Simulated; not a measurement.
# Cs3Cl9Mn3, PBE: a self-consistent calculation at fixed positions

Program: an electronic-structure code (development build), plane waves with its own PAW datasets. The cell is strained, with displaced atoms. It was generated, and needn't be a real material.

## Input

Lengths are in Å, energies in eV and positions fractional. Keys for the starting density, mixing and convergence are left out.

```yaml
crystal:
  lattice:
    - [3.680426, 6.269721, -0.014385]
    - [-3.662275, 6.259241, -0.0373]
    - [0.022572, -4.213593, 9.082264]
  atoms:
    - { symbol: Cs, position: [0.223629, 0.207054, 0.655071] }
    - { symbol: Cs, position: [0.782618, 0.784194, 0.348395] }
    - { symbol: Cl, position: [0.708946, 0.245076, 0.670517] }
    - { symbol: Cl, position: [0.714007, 0.715261, 0.670812] }
    - { symbol: Cl, position: [0.241604, 0.716718, 0.668176] }
    - { symbol: Cl, position: [0.30045, 0.758386, 0.333735] }
    - { symbol: Cl, position: [0.7493, 0.285603, 0.325349] }
    - { symbol: Cl, position: [0.279833, 0.280124, 0.3325] }
    - { symbol: Cs, position: [0.004807, 0.012392, 0.006043] }
    - { symbol: Mn, position: [0.38198, 0.387126, 0.158407] }
    - { symbol: Mn, position: [0.609851, 0.605923, 0.852526] }
    - { symbol: Mn, position: [0.487982, 0.495182, 0.487274] }
    - { symbol: Cl, position: [0.5064, 0.490652, 0.002351] }
    - { symbol: Cl, position: [0.992281, 0.498918, 0.988961] }
    - { symbol: Cl, position: [0.492518, 0.006093, 0.006725] }
kpoints:
  mp_grid: { grid: [3, 3, 2], shift: [0.5, 0.0, 0.5] }
magnetization:
  spin_polarized: false
scf:
  occupations: { method: fermi_dirac }
  lower_state_search: "off"
hamiltonian:
  pseudopotentials: { kind: paw }
  xc: pbe
basis:
  ecutwfc: 420
```

## Result

- Free energy: -38438.9142 eV per cell, -2562.5943 eV per atom (its zero depends on the PAW datasets)
- Energy extrapolated to zero smearing: -38438.5451 eV per cell
- Valence electrons: 135
- k-points at the start of the run: 9
- Spin: not polarised

Electrons near each atom are the smooth valence density's integral over a sphere (radii in Å: Cs 1.40, Cl 1.28, Mn 1.40). The spheres may overlap, only waves up to 11 Å⁻¹ are summed, and the values aren't ionic charges.

| Atom | Electrons |
|---|---|
| Cs 1 | 6.68 |
| Cs 2 | 6.68 |
| Cl 3 | 6.19 |
| Cl 4 | 6.17 |
| Cl 5 | 6.19 |
| Cl 6 | 6.21 |
| Cl 7 | 6.20 |
| Cl 8 | 6.20 |
| Cs 9 | 6.68 |
| Mn 10 | 14.05 |
| Mn 11 | 14.04 |
| Mn 12 | 14.14 |
| Cl 13 | 6.22 |
| Cl 14 | 6.20 |
| Cl 15 | 6.21 |

Long-wave Fourier components of the smooth valence density, as its integral over the cell times exp(-iG·r), in electrons:

| h k l | d, Å | Re | Im |
|---|---|---|---|
| 0 0 1 | 9.065 | 1.65 | -1.75 |
| 1 0 0 | 6.179 | -36.2 | -1.45 |
| 0 1 0 | 6.149 | -34.9 | -1.92 |
| 1 1 -1 | 6.115 | -33.6 | -2.23 |
| 0 1 -1 | 5.757 | 15.9 | -1.38 |
| 1 0 -1 | 5.745 | 17.1 | -0.19 |
| 1 1 0 | 5.672 | 18.1 | 0.01 |
| 1 0 1 | 4.641 | -10.3 | 3.16 |
| 1 1 -2 | 4.626 | -11.2 | -2.59 |
| 0 1 1 | 4.609 | -11.3 | -0.25 |
| 0 0 2 | 4.532 | 4.26 | 2.36 |
| 0 1 -2 | 4.144 | 10.9 | 4.50 |
| 1 0 -2 | 4.126 | 11.6 | 1.84 |
| 1 1 1 | 4.090 | 12.0 | -2.82 |

This state isn't known to be the ground state.
